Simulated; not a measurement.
# Ir2SnNb, a composed functional: a self-consistent calculation at fixed positions

Program: an electronic-structure code (development build), plane waves with its own PAW datasets. The cell is a known structure type with other elements put in, then strained and with its atoms displaced. It was generated, and needn't be a real material.

## Input

Lengths are in Å, energies in eV and positions fractional. Keys for the starting density, mixing and convergence are left out.

```yaml
crystal:
  lattice:
    - [0.005779, 3.209812, 3.217285]
    - [3.184552, 0.008446, 3.214617]
    - [3.189251, 3.211844, 0.003747]
  atoms:
    - { symbol: Ir, position: [0.252988, 0.18, 0.347145] }
    - { symbol: Ir, position: [0.730992, 0.758741, 0.763224] }
    - { symbol: Sn, position: [0.009779, 0.947353, 0.055887] }
    - { symbol: Nb, position: [0.455432, 0.499682, 0.564893] }
kpoints:
  mp_grid: { grid: [3, 3, 3], shift: [0, 0, 0] }
magnetization:
  spin_polarized: false
scf:
  occupations: { method: fermi_dirac, width: 0.0393 }
hamiltonian:
  pseudopotentials: { kind: paw }
  xc: { preset: r2scan0, exx: 0.083 }
basis:
  ecutwfc: 500
```

## Result

The hybrid ran on the mesh above. Its free energy and density were then corrected to a 5×5×5 mesh, by adding the change that an r2SCAN run showed between the two meshes.

- Free energy: -34497.1808 eV per cell, -8624.2952 eV per atom (its zero depends on the PAW datasets)
- Valence electrons: 61
- k-points at the start of the run: 14
- Spin: not polarised

Electrons near each atom are the smooth valence density's integral over a sphere (radii in Å: Ir 1.40, Sn 1.40, Nb 1.40). The spheres may overlap, only waves up to 11 Å⁻¹ are summed, and the values aren't ionic charges.

| Atom | Electrons |
|---|---|
| Ir 1 | 16.26 |
| Ir 2 | 16.24 |
| Sn 3 | 12.56 |
| Nb 4 | 11.42 |

Long-wave Fourier components of the smooth valence density, as its integral over the cell times exp(-iG·r), in electrons:

| h k l | d, Å | Re | Im |
|---|---|---|---|
| 1 1 1 | 3.704 | 3.37 | 0.04 |
| 0 0 1 | 3.698 | -4.48 | 2.12 |
| 1 0 0 | 3.695 | -0.04 | -2.95 |
| 0 1 0 | 3.691 | 6.53 | 4.20 |
| 1 1 0 | 3.214 | -5.17 | -0.74 |
| 1 0 1 | 3.207 | -4.24 | 1.55 |
| 0 1 1 | 3.184 | -5.85 | 0.22 |
| 2 1 1 | 2.272 | 24.5 | -0.92 |
| 0 1 -1 | 2.268 | 19.5 | 12.0 |
| 1 1 2 | 2.263 | 21.3 | -10.6 |
| 1 2 1 | 2.262 | 24.2 | 2.17 |
| 1 0 -1 | 2.262 | 22.1 | 9.96 |
| 1 -1 0 | 2.256 | 23.1 | -2.98 |
| 2 2 1 | 1.938 | 2.67 | 0.56 |

This state isn't known to be the ground state.
